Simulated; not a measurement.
# Ge2Fe2Lu, r2SCAN: a self-consistent calculation at fixed positions

Program: an electronic-structure code (development build), plane waves with its own PAW datasets. The cell is a known structure type with other elements put in, then strained and with its atoms displaced. It was generated, and needn't be a real material.

## Input

Lengths are in Å, energies in eV and positions fractional. Keys for the starting density, mixing and convergence are left out.

```yaml
crystal:
  lattice:
    - [0.042649, 3.851898, -0.001789]
    - [3.769275, 0.042649, -0.005228]
    - [1.912865, 1.949636, -4.931102]
  atoms:
    - { symbol: Ge, position: [0.373628, 0.372859, 0.251537] }
    - { symbol: Ge, position: [0.608467, 0.614992, 0.743711] }
    - { symbol: Fe, position: [0.722357, 0.260848, 0.501927] }
    - { symbol: Fe, position: [0.261551, 0.772449, 0.518825] }
    - { symbol: Lu, position: [0.97751, 0.981877, 0.998595] }
kpoints:
  mp_grid: { grid: [5, 5, 4], shift: [0.5, 0.0, 0.5] }
magnetization:
  spin_polarized: false
scf:
  occupations: { method: fermi_dirac, width: 0.0407 }
  lower_state_search: "off"
hamiltonian:
  pseudopotentials: { kind: paw }
  xc: r2scan
basis:
  ecutwfc: 500
```

## Result

- Free energy: -32321.6555 eV per cell, -6464.3311 eV per atom (its zero depends on the PAW datasets)
- Energy extrapolated to zero smearing: -32321.6413 eV per cell
- Valence electrons: 85
- k-points at the start of the run: 50
- Spin: not polarised

Electrons near each atom are the smooth valence density's integral over a sphere (radii in Å: Ge 1.40, Fe 1.40, Lu 1.40). The spheres may overlap, only waves up to 11 Å⁻¹ are summed, and the values aren't ionic charges.

| Atom | Electrons |
|---|---|
| Ge 1 | 13.76 |
| Ge 2 | 13.98 |
| Fe 3 | 16.42 |
| Fe 4 | 16.47 |
| Lu 5 | 22.94 |

Long-wave Fourier components of the smooth valence density, as its integral over the cell times exp(-iG·r), in electrons:

| h k l | d, Å | Re | Im |
|---|---|---|---|
| 0 0 1 | 4.928 | -7.39 | 2.02 |
| 1 0 1 | 3.588 | 9.23 | 1.78 |
| 1 0 0 | 3.586 | -0.16 | 1.62 |
| 0 1 1 | 3.523 | 2.20 | 1.94 |
| 0 1 0 | 3.517 | 4.21 | 1.47 |
| 1 1 1 | 2.724 | 12.7 | 8.80 |
| 1 -1 0 | 2.664 | 13.0 | -2.55 |
| 1 0 2 | 2.500 | 23.7 | 3.95 |
| 1 0 -1 | 2.498 | 28.5 | 2.68 |
| 0 1 2 | 2.480 | 30.8 | 2.21 |
| 0 1 -1 | 2.473 | 27.5 | 1.86 |
| 0 0 2 | 2.464 | 17.6 | -2.87 |
| 1 1 2 | 2.387 | 30.7 | 0.19 |
| 1 1 0 | 2.381 | 34.8 | 2.74 |

This state isn't known to be the ground state.
